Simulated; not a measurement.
# SnCoS4Cu2, a composed functional: a self-consistent calculation at fixed positions

Program: an electronic-structure code (development build), plane waves with its own PAW datasets. The cell is a slab in vacuum. It was generated, and needn't be a real material.

## Input

Lengths are in Å, energies in eV and positions fractional. Keys for the starting density, mixing and convergence are left out.

```yaml
crystal:
  lattice:
    - [5.606005, 0.0, 0.0]
    - [2.802262, 6.031538, 0.0]
    - [0.0, 0.0, 21.39918628]
  atoms:
    - { symbol: Sn, position: [0.510776, 0.02668, 0.39721137], spin: 0.0 }
    - { symbol: Co, position: [0.850387, 0.237345, 0.50858426], spin: -3.0 }
    - { symbol: S, position: [0.159653, 0.094115, 0.60278864], spin: 0.0 }
    - { symbol: S, position: [0.0452, 0.358871, 0.42900273], spin: 0.0 }
    - { symbol: S, position: [0.776559, 0.928853, 0.48643815], spin: 0.0 }
    - { symbol: S, position: [0.43859, 0.554371, 0.53518472], spin: 0.0 }
    - { symbol: Cu, position: [0.189071, 0.601438, 0.44813444], spin: -1.0 }
    - { symbol: Cu, position: [0.519691, 0.82359, 0.56644278], spin: 1.0 }
kpoints:
  mp_grid: { grid: [4, 3, 1], shift: [0.5, 0.0, 0.0] }
magnetization:
  spin_polarized: true
scf:
  occupations: { method: cold, width: 0.1271 }
hamiltonian:
  pseudopotentials: { kind: paw }
  xc: { exchange: r2scan, correlation: pbe }
efield:
  axis: 3
  dipole_correction: true
  amplitude: -0.034
basis:
  ecutwfc: 500
```

## Result

- Free energy: -28052.1426 eV per cell, -3506.5178 eV per atom (its zero depends on the PAW datasets)
- Energy extrapolated to zero smearing: -28052.1434 eV per cell
- Valence electrons: 93
- k-points at the start of the run: 6
- Spin: collinear
- Total spin moment of the cell: about -3.3 μB

Electrons near each atom are the smooth valence density's integral over a sphere (radii in Å: Sn 1.40, Co 1.39, S 1.32, Cu 1.40). The spheres may overlap, only waves up to 11 Å⁻¹ are summed, and the values aren't ionic charges. The spin moments are the program's own, from other spheres that don't overlap.

| Atom | Electrons | Spin moment, μB |
|---|---|---|
| Sn 1 | 12.09 | -0.01 |
| Co 2 | 16.14 | -2.44 |
| S 3 | 5.12 | -0.33 |
| S 4 | 5.42 | -0.06 |
| S 5 | 5.48 | -0.04 |
| S 6 | 5.40 | 0.00 |
| Cu 7 | 18.55 | -0.01 |
| Cu 8 | 18.55 | 0.07 |

Long-wave Fourier components of the smooth valence density, as its integral over the cell times exp(-iG·r), in electrons:

| h k l | d, Å | Re | Im |
|---|---|---|---|
| 0 0 1 | 21.399 | -84.7 | -3.92 |
| 0 0 2 | 10.700 | 62.9 | 5.90 |
| 0 0 3 | 7.133 | -35.4 | -5.14 |
| 0 1 0 | 6.032 | 7.21 | 5.82 |
| 0 1 1 | 5.805 | -7.93 | -2.09 |
| 0 1 -1 | 5.805 | -0.93 | -8.47 |
| 0 0 4 | 5.350 | 10.6 | 2.29 |
| 0 1 2 | 5.254 | 3.68 | -3.54 |
| 0 1 -2 | 5.254 | -8.31 | 10.3 |
| 1 0 0 | 5.084 | -9.38 | -3.36 |
| 1 1 0 | 5.084 | -3.83 | -5.54 |
| 1 0 1 | 4.946 | 3.34 | -1.28 |
| 1 0 -1 | 4.946 | 10.3 | 5.15 |
| 1 1 1 | 4.946 | 15.5 | 9.21 |

This state isn't known to be the ground state.
